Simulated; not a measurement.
# LuCaS2, HSE06: a self-consistent calculation at fixed positions

Program: an electronic-structure code (development build), plane waves with its own PAW datasets. The cell is a known structure type with other elements put in, at an estimated volume. It was generated, and needn't be a real material.

## Input

Lengths are in Å, energies in eV and positions fractional. Keys for the starting density, mixing and convergence are left out.

```yaml
crystal:
  lattice:
    - [3.948567, 0.0, 0.0]
    - [-1.974283, 3.419561, 0.0]
    - [0.0, -2.279704, 6.714735]
  atoms:
    - { symbol: Lu, position: [0.5, 0.0, 0.5] }
    - { symbol: Ca, position: [0.0, 0.0, 0.0] }
    - { symbol: S, position: [0.24146, 0.48292, 0.72438] }
    - { symbol: S, position: [0.75854, 0.51708, 0.27562] }
kpoints:
  mp_grid: { grid: [3, 4, 2], shift: [0, 0, 0] }
magnetization:
  spin_polarized: false
scf:
  occupations: { method: fermi_dirac, width: 0.022 }
hamiltonian:
  pseudopotentials: { kind: paw }
  xc: hse06
basis:
  ecutwfc: 420
```

## Result

The hybrid ran on the mesh above. Its free energy and density were then corrected to a 5×6×3 mesh, by adding the change that a PBE run showed between the two meshes.

- Free energy: -18363.2194 eV per cell, -4590.8048 eV per atom (its zero depends on the PAW datasets)
- Valence electrons: 47
- k-points at the start of the run: 14
- Spin: not polarised

Electrons near each atom are the smooth valence density's integral over a sphere (radii in Å: Lu 1.40, Ca 1.40, S 1.32). The spheres may overlap, only waves up to 11 Å⁻¹ are summed, and the values aren't ionic charges.

| Atom | Electrons |
|---|---|
| Lu 1 | 22.84 |
| Ca 2 | 8.40 |
| S 3 | 5.45 |
| S 4 | 5.45 |

Long-wave Fourier components of the smooth valence density, as its integral over the cell times exp(-iG·r), in electrons:

| h k l | d, Å | Re | Im |
|---|---|---|---|
| 0 0 1 | 6.715 | -15.8 | 0.00 |
| 0 1 -1 | 3.371 | -11.8 | 0.00 |
| 1 0 0 | 3.371 | -11.8 | 0.00 |
| 1 -1 0 | 3.371 | -11.8 | 0.00 |
| 0 0 2 | 3.357 | 18.3 | 0.00 |
| 0 1 0 | 3.238 | 17.8 | 0.00 |
| 1 0 -1 | 3.238 | 17.8 | 0.00 |
| 1 -1 1 | 3.238 | 17.8 | 0.00 |
| 0 1 -2 | 2.829 | 26.6 | 0.00 |
| 1 0 1 | 2.829 | 26.5 | 0.00 |
| 1 -1 -1 | 2.829 | 26.5 | 0.00 |
| 0 1 1 | 2.607 | -9.73 | 0.00 |
| 1 0 -2 | 2.607 | -9.73 | 0.00 |
| 1 -1 2 | 2.607 | -9.73 | 0.00 |

This state isn't known to be the ground state.
